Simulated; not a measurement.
# CdI2, a composed functional: a self-consistent calculation at fixed positions

Program: an electronic-structure code (development build), plane waves with its own PAW datasets. The cell is a known structure type with other elements put in, then strained and with its atoms displaced. It was generated, and needn't be a real material.

## Input

Lengths are in Å, energies in eV and positions fractional. Keys for the starting density, mixing and convergence are left out.

```yaml
crystal:
  lattice:
    - [4.422105, -0.028644, 0.009863]
    - [-2.235859, 3.839469, -0.010186]
    - [0.015178, -0.009336, 6.821195]
  atoms:
    - { symbol: Cd, position: [0.984263, 0.000373, 0.008789] }
    - { symbol: I, position: [0.322167, 0.675607, 0.263705] }
    - { symbol: I, position: [0.648752, 0.29926, 0.744318] }
kpoints:
  mp_grid: { grid: [5, 5, 3], shift: [0.5, 0.5, 0.5] }
magnetization:
  spin_polarized: false
scf:
  occupations: { method: fermi_dirac, width: 0.0148 }
  lower_state_search: "off"
hamiltonian:
  pseudopotentials: { kind: paw }
  xc: { exchange: r2scan, correlation: pbe }
basis:
  ecutwfc: 500
```

## Result

- Free energy: -23325.2320 eV per cell, -7775.0773 eV per atom (its zero depends on the PAW datasets)
- Energy extrapolated to zero smearing: -23325.2320 eV per cell
- Valence electrons: 54
- k-points at the start of the run: 38
- Spin: not polarised

Electrons near each atom are the smooth valence density's integral over a sphere (radii in Å: Cd 1.40, I 1.40). The spheres may overlap, only waves up to 11 Å⁻¹ are summed, and the values aren't ionic charges.

| Atom | Electrons |
|---|---|
| Cd 1 | 18.41 |
| I 2 | 15.07 |
| I 3 | 15.07 |

Long-wave Fourier components of the smooth valence density, as its integral over the cell times exp(-iG·r), in electrons:

| h k l | d, Å | Re | Im |
|---|---|---|---|
| 0 0 1 | 6.821 | 16.3 | -0.94 |
| 1 -1 0 | 3.850 | 0.80 | 1.37 |
| 0 1 0 | 3.825 | 6.17 | -0.76 |
| 1 0 0 | 3.807 | 2.74 | 0.37 |
| 0 0 2 | 3.411 | -7.80 | -0.48 |
| 1 -1 1 | 3.360 | 32.9 | 0.42 |
| 1 -1 -1 | 3.345 | -2.81 | 1.60 |
| 0 1 -1 | 3.340 | -5.49 | -1.32 |
| 0 1 1 | 3.332 | 35.0 | 0.29 |
| 1 0 1 | 3.328 | -3.81 | -0.57 |
| 1 0 -1 | 3.321 | 33.4 | 4.45 |
| 1 -1 2 | 2.559 | 20.5 | -0.43 |
| 0 1 -2 | 2.549 | 20.1 | 2.36 |
| 1 -1 -2 | 2.546 | 23.4 | 3.24 |

This state isn't known to be the ground state.
